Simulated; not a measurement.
# GaMn3C, r2SCAN: a self-consistent calculation at fixed positions

Program: an electronic-structure code (development build), plane waves with its own PAW datasets. The cell matches entry 1008110 of the Crystallography Open Database, at 0.989 times its volume per atom.

## Input

Lengths are in Å, energies in eV and positions fractional. Keys for the starting density, mixing and convergence are left out.

```yaml
crystal:
  lattice:
    - [3.881636, 0.0, 0.0]
    - [0.0, 3.881636, 0.0]
    - [0.0, 0.0, 3.881636]
  atoms:
    - { symbol: Ga, position: [0.0, 0.0, 0.0] }
    - { symbol: Mn, position: [0.0, 0.5, 0.5] }
    - { symbol: Mn, position: [0.5, 0.0, 0.5] }
    - { symbol: Mn, position: [0.5, 0.5, 0.0] }
    - { symbol: C, position: [0.5, 0.5, 0.5] }
kpoints:
  mp_grid: { grid: [5, 5, 5], shift: [0.5, 0.5, 0.5] }
magnetization:
  spin_polarized: false
scf:
  occupations: { method: fermi_dirac }
  lower_state_search: "off"
hamiltonian:
  pseudopotentials: { kind: paw }
  xc: r2scan
basis:
  ecutwfc: 500
```

## Result

- Free energy: -15752.3763 eV per cell, -3150.4753 eV per atom (its zero depends on the PAW datasets)
- Energy extrapolated to zero smearing: -15752.2398 eV per cell
- Valence electrons: 62
- k-points at the start of the run: 10
- Spin: not polarised

Electrons near each atom are the smooth valence density's integral over a sphere (radii in Å: Ga 1.40, Mn 1.40, C 1.06). The spheres may overlap, only waves up to 11 Å⁻¹ are summed, and the values aren't ionic charges.

| Atom | Electrons |
|---|---|
| Ga 1 | 12.19 |
| Mn 2 | 15.04 |
| Mn 3 | 15.04 |
| Mn 4 | 15.04 |
| C 5 | 4.28 |

Long-wave Fourier components of the smooth valence density, as its integral over the cell times exp(-iG·r), in electrons:

| h k l | d, Å | Re | Im |
|---|---|---|---|
| 0 0 1 | 3.882 | -4.53 | 0.00 |
| 0 1 0 | 3.882 | -4.53 | 0.00 |
| 1 0 0 | 3.882 | -4.53 | 0.00 |
| 0 1 1 | 2.745 | 0.94 | 0.00 |
| 0 1 -1 | 2.745 | 0.94 | 0.00 |
| 1 0 1 | 2.745 | 0.94 | 0.00 |
| 1 0 -1 | 2.745 | 0.94 | 0.00 |
| 1 1 0 | 2.745 | 0.94 | 0.00 |
| 1 -1 0 | 2.745 | 0.94 | 0.00 |
| 1 1 1 | 2.241 | 30.9 | 0.00 |
| 1 1 -1 | 2.241 | 30.9 | 0.00 |
| 1 -1 1 | 2.241 | 30.9 | 0.00 |
| 1 -1 -1 | 2.241 | 30.9 | 0.00 |
| 0 0 2 | 1.941 | 29.6 | 0.00 |

This state isn't known to be the ground state.
